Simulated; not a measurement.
# Pb2H8K4, a composed functional: a self-consistent calculation at fixed positions

Program: an electronic-structure code (development build), plane waves with its own PAW datasets. The cell is a known structure type with other elements put in, then strained and with its atoms displaced. It was generated, and needn't be a real material.

## Input

Lengths are in Å, energies in eV and positions fractional. Keys for the starting density, mixing and convergence are left out.

```yaml
crystal:
  lattice:
    - [5.840806, -0.003904, -0.02929]
    - [-0.003904, 5.679903, -0.034605]
    - [-0.042423, -0.050121, 8.441897]
  atoms:
    - { symbol: Pb, position: [0.003933, 0.99398, 0.995743] }
    - { symbol: Pb, position: [0.505748, 0.498456, 0.496145] }
    - { symbol: H, position: [0.199446, 0.201422, 0.009756] }
    - { symbol: H, position: [0.295102, 0.716463, 0.501747] }
    - { symbol: H, position: [0.801983, 0.798622, 0.001324] }
    - { symbol: H, position: [0.702753, 0.30531, 0.503067] }
    - { symbol: H, position: [0.00648, 0.002047, 0.196666] }
    - { symbol: H, position: [0.496371, 0.501965, 0.690172] }
    - { symbol: H, position: [0.503196, 0.501509, 0.306192] }
    - { symbol: H, position: [0.000808, 0.003371, 0.80787] }
    - { symbol: K, position: [0.998843, 0.498837, 0.248268] }
    - { symbol: K, position: [0.999771, 0.495716, 0.748696] }
    - { symbol: K, position: [0.503703, 0.001046, 0.249881] }
    - { symbol: K, position: [0.498067, 0.001435, 0.749339] }
kpoints:
  mp_grid: { grid: [3, 3, 2], shift: [0.5, 0.5, 0.5] }
magnetization:
  spin_polarized: false
scf:
  occupations: { method: fermi_dirac, width: 0.0335 }
  lower_state_search: "off"
hamiltonian:
  pseudopotentials: { kind: paw }
  xc: { exchange: r2scan, correlation: pbesol }
basis:
  ecutwfc: 500
```

## Result

- Free energy: -30177.7281 eV per cell, -2155.5520 eV per atom (its zero depends on the PAW datasets)
- Energy extrapolated to zero smearing: -30177.7281 eV per cell
- Valence electrons: 72
- k-points at the start of the run: 9
- Spin: not polarised

Electrons near each atom are the smooth valence density's integral over a sphere (radii in Å: Pb 1.40, H 0.66, K 1.40). The spheres may overlap, only waves up to 11 Å⁻¹ are summed, and the values aren't ionic charges.

| Atom | Electrons |
|---|---|
| Pb 1 | 12.74 |
| Pb 2 | 12.72 |
| H 3 | 0.74 |
| H 4 | 0.69 |
| H 5 | 0.74 |
| H 6 | 0.76 |
| H 7 | 0.72 |
| H 8 | 0.74 |
| H 9 | 0.75 |
| H 10 | 0.76 |
| K 11 | 7.84 |
| K 12 | 7.84 |
| K 13 | 7.84 |
| K 14 | 7.84 |

Long-wave Fourier components of the smooth valence density, as its integral over the cell times exp(-iG·r), in electrons:

| h k l | d, Å | Re | Im |
|---|---|---|---|
| 0 0 1 | 8.441 | -0.06 | -0.04 |
| 1 0 0 | 5.841 | 0.09 | 0.18 |
| 0 1 0 | 5.680 | 0.07 | 0.02 |
| 1 0 -1 | 4.826 | 23.5 | -1.13 |
| 1 0 1 | 4.780 | 23.9 | -0.19 |
| 0 1 -1 | 4.739 | 23.3 | -0.03 |
| 0 1 1 | 4.686 | 23.4 | 0.91 |
| 0 0 2 | 4.221 | -4.47 | 0.55 |
| 1 -1 0 | 4.075 | -2.00 | -1.02 |
| 1 1 0 | 4.069 | -1.89 | -0.41 |
| 1 1 -1 | 3.688 | -2.94 | 0.36 |
| 1 -1 1 | 3.672 | 2.75 | -0.13 |
| 1 -1 -1 | 3.667 | 2.73 | 0.04 |
| 1 1 1 | 3.643 | -2.53 | 0.53 |

This state isn't known to be the ground state.
